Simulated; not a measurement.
# Te4Sb4Fe4, a composed functional: a self-consistent calculation at fixed positions

Program: an electronic-structure code (development build), plane waves with its own PAW datasets. The cell is a known structure type with other elements put in, then strained and with its atoms displaced. It was generated, and needn't be a real material.

## Input

Lengths are in Å, energies in eV and positions fractional. Keys for the starting density, mixing and convergence are left out.

```yaml
crystal:
  lattice:
    - [7.027054, -0.035778, 0.08305]
    - [-0.035778, 7.150852, -0.027733]
    - [0.08305, -0.027733, 7.190019]
  atoms:
    - { symbol: Te, position: [0.96436, 0.970377, 0.020073] }
    - { symbol: Te, position: [0.519383, 0.9786, 0.533974] }
    - { symbol: Te, position: [0.493429, 0.508246, 0.013468] }
    - { symbol: Te, position: [0.00835, 0.47692, 0.486349] }
    - { symbol: Sb, position: [0.372288, 0.419385, 0.309494] }
    - { symbol: Sb, position: [0.124721, 0.651374, 0.915538] }
    - { symbol: Sb, position: [0.864266, 0.145633, 0.682631] }
    - { symbol: Sb, position: [0.638409, 0.881903, 0.161047] }
    - { symbol: Fe, position: [0.574091, 0.611079, 0.613966] }
    - { symbol: Fe, position: [0.855725, 0.403874, 0.166934] }
    - { symbol: Fe, position: [0.145548, 0.853693, 0.392013] }
    - { symbol: Fe, position: [0.400398, 0.15061, 0.910759] }
kpoints:
  mp_grid: { grid: [3, 3, 3], shift: [0.0, 0.0, 0.5] }
magnetization:
  spin_polarized: false
scf:
  occupations: { method: fermi_dirac }
  lower_state_search: "off"
hamiltonian:
  pseudopotentials: { kind: paw }
  xc: { exchange: { rpw86: 0.79, b88: 0.21 }, correlation: vwn5 }
basis:
  ecutwfc: 420
```

## Result

- Free energy: -72794.8403 eV per cell, -6066.2367 eV per atom (its zero depends on the PAW datasets)
- Energy extrapolated to zero smearing: -72794.2627 eV per cell
- Valence electrons: 188
- k-points at the start of the run: 14
- Spin: not polarised

Electrons near each atom are the smooth valence density's integral over a sphere (radii in Å: Te 1.40, Sb 1.40, Fe 1.40). The spheres may overlap, only waves up to 11 Å⁻¹ are summed, and the values aren't ionic charges.

| Atom | Electrons |
|---|---|
| Te 1 | 14.28 |
| Te 2 | 14.11 |
| Te 3 | 14.37 |
| Te 4 | 14.13 |
| Sb 5 | 13.30 |
| Sb 6 | 13.10 |
| Sb 7 | 13.03 |
| Sb 8 | 13.17 |
| Fe 9 | 15.09 |
| Fe 10 | 15.16 |
| Fe 11 | 15.02 |
| Fe 12 | 15.07 |

Long-wave Fourier components of the smooth valence density, as its integral over the cell times exp(-iG·r), in electrons:

| h k l | d, Å | Re | Im |
|---|---|---|---|
| 0 0 1 | 7.188 | 5.58 | -10.6 |
| 0 1 0 | 7.150 | -7.63 | 6.95 |
| 1 0 0 | 7.025 | -7.04 | 2.67 |
| 0 1 -1 | 5.089 | -3.12 | -17.8 |
| 1 0 1 | 5.084 | -1.65 | -4.56 |
| 0 1 1 | 5.050 | 7.37 | 3.68 |
| 1 -1 0 | 5.037 | -5.09 | 4.29 |
| 1 1 0 | 4.987 | 9.40 | 5.53 |
| 1 0 -1 | 4.967 | 1.28 | 6.40 |
| 1 -1 1 | 4.168 | 17.1 | -10.7 |
| 1 1 1 | 4.119 | 11.4 | 21.3 |
| 1 -1 -1 | 4.083 | 23.5 | -10.5 |
| 1 1 -1 | 4.076 | 9.23 | 15.3 |
| 0 0 2 | 3.594 | 31.6 | -7.84 |

This state isn't known to be the ground state.
